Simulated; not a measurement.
# Te2K2F8, r2SCAN: a self-consistent calculation at fixed positions

Program: an electronic-structure code (development build), plane waves with its own PAW datasets. The cell is a known structure type with other elements put in, at an estimated volume, with no exact symmetry. It was generated, and needn't be a real material.

## Input

Lengths are in Å, energies in eV and positions fractional. Keys for the starting density, mixing and convergence are left out.

```yaml
crystal:
  lattice:
    - [-0.00252261, 6.10071297, 0.00257946]
    - [6.07931901, -0.00252261, 0.00049945]
    - [3.03794494, 3.04675834, -5.52400987]
  atoms:
    - { symbol: Te, position: [0.493204, 0.016093, 0.991682] }
    - { symbol: Te, position: [0.995312, 0.509654, 0.0025] }
    - { symbol: K, position: [0.742614, 0.761667, 0.507168] }
    - { symbol: K, position: [0.255698, 0.279897, 0.467322] }
    - { symbol: F, position: [0.559714, 0.03387, 0.253224] }
    - { symbol: F, position: [0.027505, 0.212202, 0.23945] }
    - { symbol: F, position: [0.232869, 0.715153, 0.247471] }
    - { symbol: F, position: [0.747112, 0.528538, 0.238677] }
    - { symbol: F, position: [0.953414, 0.789281, 0.761461] }
    - { symbol: F, position: [0.445183, 0.921844, 0.797059] }
    - { symbol: F, position: [0.255964, 0.462888, 0.762279] }
    - { symbol: F, position: [0.777231, 0.301665, 0.749553] }
kpoints:
  mp_grid: { grid: [4, 4, 3], shift: [0.5, 0.5, 0.0] }
magnetization:
  spin_polarized: false
scf:
  occupations: { method: fermi_dirac, width: 0.0332 }
  lower_state_search: "off"
hamiltonian:
  pseudopotentials: { kind: paw }
  xc: r2scan
basis:
  ecutwfc: 500
```

## Result

- Free energy: -23553.4731 eV per cell, -1962.7894 eV per atom (its zero depends on the PAW datasets)
- Energy extrapolated to zero smearing: -23553.4441 eV per cell
- Valence electrons: 106
- k-points at the start of the run: 24
- Spin: not polarised

Electrons near each atom are the smooth valence density's integral over a sphere (radii in Å: Te 1.40, K 1.40, F 0.96). The spheres may overlap, only waves up to 11 Å⁻¹ are summed, and the values aren't ionic charges.

| Atom | Electrons |
|---|---|
| Te 1 | 14.70 |
| Te 2 | 15.17 |
| K 3 | 7.86 |
| K 4 | 7.85 |
| F 5 | 6.74 |
| F 6 | 6.79 |
| F 7 | 6.79 |
| F 8 | 6.90 |
| F 9 | 6.79 |
| F 10 | 6.84 |
| F 11 | 6.81 |
| F 12 | 6.78 |

Long-wave Fourier components of the smooth valence density, as its integral over the cell times exp(-iG·r), in electrons:

| h k l | d, Å | Re | Im |
|---|---|---|---|
| 0 0 1 | 5.526 | 15.4 | -1.00 |
| 1 0 0 | 5.343 | 1.33 | 0.68 |
| 1 0 1 | 5.339 | -0.43 | -1.59 |
| 0 1 0 | 5.327 | -1.77 | 1.10 |
| 0 1 1 | 5.326 | -1.86 | -0.16 |
| 1 -1 0 | 4.308 | -26.6 | 1.04 |
| 1 1 1 | 4.304 | -23.5 | -1.29 |
| 1 -1 -1 | 3.398 | -33.1 | -3.80 |
| 1 1 0 | 3.397 | -31.5 | 0.41 |
| 1 -1 1 | 3.397 | -31.2 | -3.44 |
| 1 1 2 | 3.394 | -33.0 | -1.61 |
| 1 0 -1 | 3.155 | -0.33 | -0.66 |
| 1 0 2 | 3.152 | 1.90 | -5.38 |
| 0 1 -1 | 3.151 | 4.03 | 0.74 |

This state isn't known to be the ground state.
